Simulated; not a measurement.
# Cl2Ga8Co2, PBE: a self-consistent calculation at fixed positions

Program: an electronic-structure code (development build), plane waves with its own PAW datasets. The cell is a known structure type with other elements put in, at an estimated volume. It was generated, and needn't be a real material.

## Input

Lengths are in Å, energies in eV and positions fractional. Keys for the starting density, mixing and convergence are left out.

```yaml
crystal:
  lattice:
    - [4.065547, 0.0, 0.0]
    - [2.032773, -7.692268, 0.0]
    - [0.0, 0.0, -6.363173]
  atoms:
    - { symbol: Cl, position: [0.88343, 0.23314, 0.75] }
    - { symbol: Cl, position: [0.11657, 0.76686, 0.25] }
    - { symbol: Ga, position: [0.31164, 0.37672, 0.05124] }
    - { symbol: Ga, position: [0.68836, 0.62328, 0.55124] }
    - { symbol: Ga, position: [0.68836, 0.62328, 0.94876] }
    - { symbol: Ga, position: [0.31164, 0.37672, 0.44876] }
    - { symbol: Ga, position: [0.07626, 0.84748, 0.75] }
    - { symbol: Ga, position: [0.92374, 0.15252, 0.25] }
    - { symbol: Co, position: [0.22416, 0.55168, 0.75] }
    - { symbol: Co, position: [0.77584, 0.44832, 0.25] }
    - { symbol: Ga, position: [0.5, 0.0, 0.0] }
    - { symbol: Ga, position: [0.5, 0.0, 0.5] }
kpoints:
  mp_grid: { grid: [5, 3, 3], shift: [0.0, 0.5, 0.0] }
magnetization:
  spin_polarized: false
scf:
  occupations: { method: fermi_dirac }
  lower_state_search: "off"
hamiltonian:
  pseudopotentials: { kind: paw }
  xc: pbe
basis:
  ecutwfc: 420
```

## Result

- Free energy: -42674.5659 eV per cell, -3556.2138 eV per atom (its zero depends on the PAW datasets)
- Energy extrapolated to zero smearing: -42674.4491 eV per cell
- Valence electrons: 152
- k-points at the start of the run: 16
- Spin: not polarised

Electrons near each atom are the smooth valence density's integral over a sphere (radii in Å: Cl 1.28, Ga 1.40, Co 1.39). The spheres may overlap, only waves up to 11 Å⁻¹ are summed, and the values aren't ionic charges.

| Atom | Electrons |
|---|---|
| Cl 1 | 6.18 |
| Cl 2 | 6.18 |
| Ga 3 | 12.15 |
| Ga 4 | 12.15 |
| Ga 5 | 12.15 |
| Ga 6 | 12.15 |
| Ga 7 | 11.95 |
| Ga 8 | 11.95 |
| Co 9 | 17.03 |
| Co 10 | 17.03 |
| Ga 11 | 11.74 |
| Ga 12 | 11.74 |

Long-wave Fourier components of the smooth valence density, as its integral over the cell times exp(-iG·r), in electrons:

| h k l | d, Å | Re | Im |
|---|---|---|---|
| 0 1 0 | 7.692 | -25.9 | 0.00 |
| 0 1 1 | 4.903 | -26.9 | 0.00 |
| 0 1 -1 | 4.903 | 26.9 | 0.00 |
| 1 1 0 | 3.931 | -6.20 | 0.00 |
| 1 0 0 | 3.931 | -6.20 | 0.00 |
| 0 2 0 | 3.846 | 27.7 | 0.00 |
| 1 0 1 | 3.344 | 18.5 | 0.00 |
| 1 0 -1 | 3.344 | -18.5 | 0.00 |
| 1 1 1 | 3.344 | -18.5 | 0.00 |
| 1 1 -1 | 3.344 | 18.5 | 0.00 |
| 0 2 1 | 3.292 | 11.9 | 0.00 |
| 0 2 -1 | 3.292 | -11.9 | 0.00 |
| 1 2 0 | 3.186 | 1.34 | 0.00 |
| 1 -1 0 | 3.186 | 1.34 | 0.00 |

This state isn't known to be the ground state.
